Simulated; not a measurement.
# Br8Ta2, a composed functional: a self-consistent calculation at fixed positions

Program: an electronic-structure code (development build), plane waves with its own PAW datasets. The cell is a known structure type with other elements put in, then strained and with its atoms displaced. It was generated, and needn't be a real material.

## Input

Lengths are in Å, energies in eV and positions fractional. Keys for the starting density, mixing and convergence are left out.

```yaml
crystal:
  lattice:
    - [-0.05563, 7.121815, 0.00056]
    - [6.339428, -3.609756, 0.033268]
    - [-0.644694, 3.564912, -6.381266]
  atoms:
    - { symbol: Br, position: [0.207235, 0.220459, 0.832311] }
    - { symbol: Br, position: [0.81338, 0.789175, 0.154593] }
    - { symbol: Br, position: [0.295996, 0.752326, 0.21793] }
    - { symbol: Br, position: [0.702613, 0.268822, 0.844144] }
    - { symbol: Br, position: [0.289295, 0.767027, 0.721241] }
    - { symbol: Br, position: [0.227647, 0.243877, 0.305523] }
    - { symbol: Br, position: [0.695456, 0.251945, 0.315045] }
    - { symbol: Br, position: [0.778858, 0.752118, 0.697907] }
    - { symbol: Ta, position: [0.267373, 0.002595, 0.997603] }
    - { symbol: Ta, position: [0.713672, 0.999035, 0.987593] }
kpoints:
  mp_grid: { grid: [3, 3, 3], shift: [0.0, 0.0, 0.0] }
magnetization:
  spin_polarized: false
scf:
  occupations: { method: fermi_dirac }
  lower_state_search: "off"
hamiltonian:
  pseudopotentials: { kind: paw }
  xc: { exchange: r2scan, correlation: pbesol }
basis:
  ecutwfc: 500
```

## Result

- Free energy: -42315.3264 eV per cell, -4231.5326 eV per atom (its zero depends on the PAW datasets)
- Energy extrapolated to zero smearing: -42315.3256 eV per cell
- Valence electrons: 82
- k-points at the start of the run: 14
- Spin: not polarised

Electrons near each atom are the smooth valence density's integral over a sphere (radii in Å: Br 1.40, Ta 1.40). The spheres may overlap, only waves up to 11 Å⁻¹ are summed, and the values aren't ionic charges.

| Atom | Electrons |
|---|---|
| Br 1 | 6.19 |
| Br 2 | 6.21 |
| Br 3 | 6.14 |
| Br 4 | 6.22 |
| Br 5 | 6.38 |
| Br 6 | 6.24 |
| Br 7 | 6.17 |
| Br 8 | 6.25 |
| Ta 9 | 11.38 |
| Ta 10 | 11.10 |

Long-wave Fourier components of the smooth valence density, as its integral over the cell times exp(-iG·r), in electrons:

| h k l | d, Å | Re | Im |
|---|---|---|---|
| 0 0 1 | 6.378 | 24.8 | 0.61 |
| 0 1 0 | 6.279 | 24.2 | -0.29 |
| 1 -1 1 | 5.717 | -1.45 | -0.20 |
| 1 0 0 | 5.654 | -4.49 | -0.67 |
| 1 -1 0 | 5.495 | -2.32 | -2.78 |
| 1 0 1 | 5.437 | -3.85 | 0.88 |
| 0 1 -1 | 4.720 | 21.0 | -0.88 |
| 0 1 1 | 4.263 | 16.4 | 0.41 |
| 1 -1 2 | 3.598 | -0.41 | -3.38 |
| 1 0 -1 | 3.583 | -0.82 | 0.46 |
| 1 -2 1 | 3.578 | -1.34 | -1.84 |
| 2 -1 1 | 3.561 | -14.0 | -3.59 |
| 1 1 0 | 3.532 | -2.24 | -0.06 |
| 1 -1 -1 | 3.434 | -1.80 | -0.81 |

This state isn't known to be the ground state.
